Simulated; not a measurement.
# GdRh, a composed functional: a self-consistent calculation at fixed positions

Program: an electronic-structure code (development build), plane waves with its own PAW datasets. The cell is a known structure type with other elements put in, at an estimated volume. It was generated, and needn't be a real material.

## Input

Lengths are in Å, energies in eV and positions fractional. Keys for the starting density, mixing and convergence are left out.

```yaml
crystal:
  lattice:
    - [0.0, 2.600861, 2.600861]
    - [2.600861, 0.0, 2.600861]
    - [2.600861, 2.600861, 0.0]
  atoms:
    - { symbol: Gd, position: [0.0, 0.0, 0.0], spin: 7.0 }
    - { symbol: Rh, position: [0.5, 0.5, 0.5], spin: 1.0 }
kpoints:
  mp_grid: { grid: [4, 4, 4], shift: [0, 0, 0] }
magnetization:
  spin_polarized: true
scf:
  occupations: { method: fermi_dirac }
hamiltonian:
  pseudopotentials: { kind: paw }
  xc:
    exchange: hjs_pbesol
    correlation: pbesol
    exx: { coeff: 0.173, omega: 0.207 }
basis:
  ecutwfc: 420
```

## Result

The hybrid ran on the mesh above. Its free energy and density were then corrected to a 6×6×6 mesh, by adding the change that a PBEsol run showed between the two meshes.

- Free energy: -15601.4018 eV per cell, -7800.7009 eV per atom (its zero depends on the PAW datasets)
- Valence electrons: 35
- k-points at the start of the run: 8
- Spin: collinear
- Total spin moment of the cell: about 7.0 μB

Electrons near each atom are the smooth valence density's integral over a sphere (radii in Å: Gd 1.40, Rh 1.40). The spheres may overlap, only waves up to 11 Å⁻¹ are summed, and the values aren't ionic charges. The spin moments are the program's own, from other spheres that don't overlap.

| Atom | Electrons | Spin moment, μB |
|---|---|---|
| Gd 1 | 16.29 | 6.93 |
| Rh 2 | 16.81 | -0.04 |

Long-wave Fourier components of the smooth valence density, as its integral over the cell times exp(-iG·r), in electrons:

| h k l | d, Å | Re | Im |
|---|---|---|---|
| 0 0 1 | 3.003 | -0.38 | 0.00 |
| 0 1 0 | 3.003 | -0.38 | 0.00 |
| 1 0 0 | 3.003 | -0.38 | 0.00 |
| 1 1 1 | 3.003 | -0.38 | 0.00 |
| 0 1 1 | 2.601 | 18.5 | 0.00 |
| 1 0 1 | 2.601 | 18.5 | 0.00 |
| 1 1 0 | 2.601 | 18.5 | 0.00 |
| 1 2 1 | 1.839 | 11.4 | 0.00 |
| 2 1 1 | 1.839 | 11.4 | 0.00 |
| 0 1 -1 | 1.839 | 11.4 | 0.00 |
| 1 0 -1 | 1.839 | 11.4 | 0.00 |
| 1 1 2 | 1.839 | 11.4 | 0.00 |
| 1 -1 0 | 1.839 | 11.4 | 0.00 |
| 0 1 2 | 1.568 | -0.17 | 0.00 |

This state isn't known to be the ground state.
